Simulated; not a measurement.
# BaAlAs3, LDA: a self-consistent calculation at fixed positions

Program: an electronic-structure code (development build), plane waves with its own PAW datasets. The cell is a known structure type with other elements put in, at an estimated volume. It was generated, and needn't be a real material.

## Input

Lengths are in Å, energies in eV and positions fractional. Keys for the starting density, mixing and convergence are left out.

```yaml
crystal:
  lattice:
    - [0.0, 4.661966, 0.0]
    - [4.661966, 0.0, 0.0]
    - [2.330983, 2.330983, -5.227345]
  atoms:
    - { symbol: Ba, position: [0.0, 0.0, 0.0] }
    - { symbol: Al, position: [0.6479, 0.6479, 0.7042] }
    - { symbol: As, position: [0.4004, 0.4004, 0.1992] }
    - { symbol: As, position: [0.7537, 0.2537, 0.4926] }
    - { symbol: As, position: [0.2537, 0.7537, 0.4926] }
kpoints:
  mp_grid: { grid: [4, 4, 4], shift: [0.0, 0.0, 0.5] }
magnetization:
  spin_polarized: false
scf:
  occupations: { method: fermi_dirac }
  lower_state_search: "off"
hamiltonian:
  pseudopotentials: { kind: paw }
  xc: lda
basis:
  ecutwfc: 420
```

## Result

- Free energy: -20615.4636 eV per cell, -4123.0927 eV per atom (its zero depends on the PAW datasets)
- Energy extrapolated to zero smearing: -20615.4091 eV per cell
- Valence electrons: 58
- k-points at the start of the run: 11
- Spin: not polarised

Electrons near each atom are the smooth valence density's integral over a sphere (radii in Å: Ba 1.40, Al 1.40, As 1.40). The spheres may overlap, only waves up to 11 Å⁻¹ are summed, and the values aren't ionic charges.

| Atom | Electrons |
|---|---|
| Ba 1 | 7.39 |
| Al 2 | 2.21 |
| As 3 | 14.01 |
| As 4 | 14.03 |
| As 5 | 14.03 |

Long-wave Fourier components of the smooth valence density, as its integral over the cell times exp(-iG·r), in electrons:

| h k l | d, Å | Re | Im |
|---|---|---|---|
| 0 0 1 | 5.227 | -15.6 | -11.8 |
| 0 1 0 | 4.258 | -5.00 | -5.98 |
| 0 1 1 | 4.258 | -5.00 | 5.98 |
| 1 0 0 | 4.258 | -5.00 | -5.98 |
| 1 0 1 | 4.258 | -5.00 | 5.98 |
| 1 1 1 | 3.296 | -5.99 | 0.00 |
| 1 -1 0 | 3.296 | -5.99 | 0.00 |
| 0 1 2 | 2.791 | 6.12 | 9.04 |
| 0 1 -1 | 2.791 | 6.12 | -9.04 |
| 1 0 2 | 2.791 | 6.12 | 9.04 |
| 1 0 -1 | 2.791 | 6.12 | -9.04 |
| 1 1 0 | 2.788 | 24.9 | 7.87 |
| 1 1 2 | 2.788 | 24.9 | -7.87 |
| 1 -1 1 | 2.788 | 24.9 | -7.87 |

This state isn't known to be the ground state.
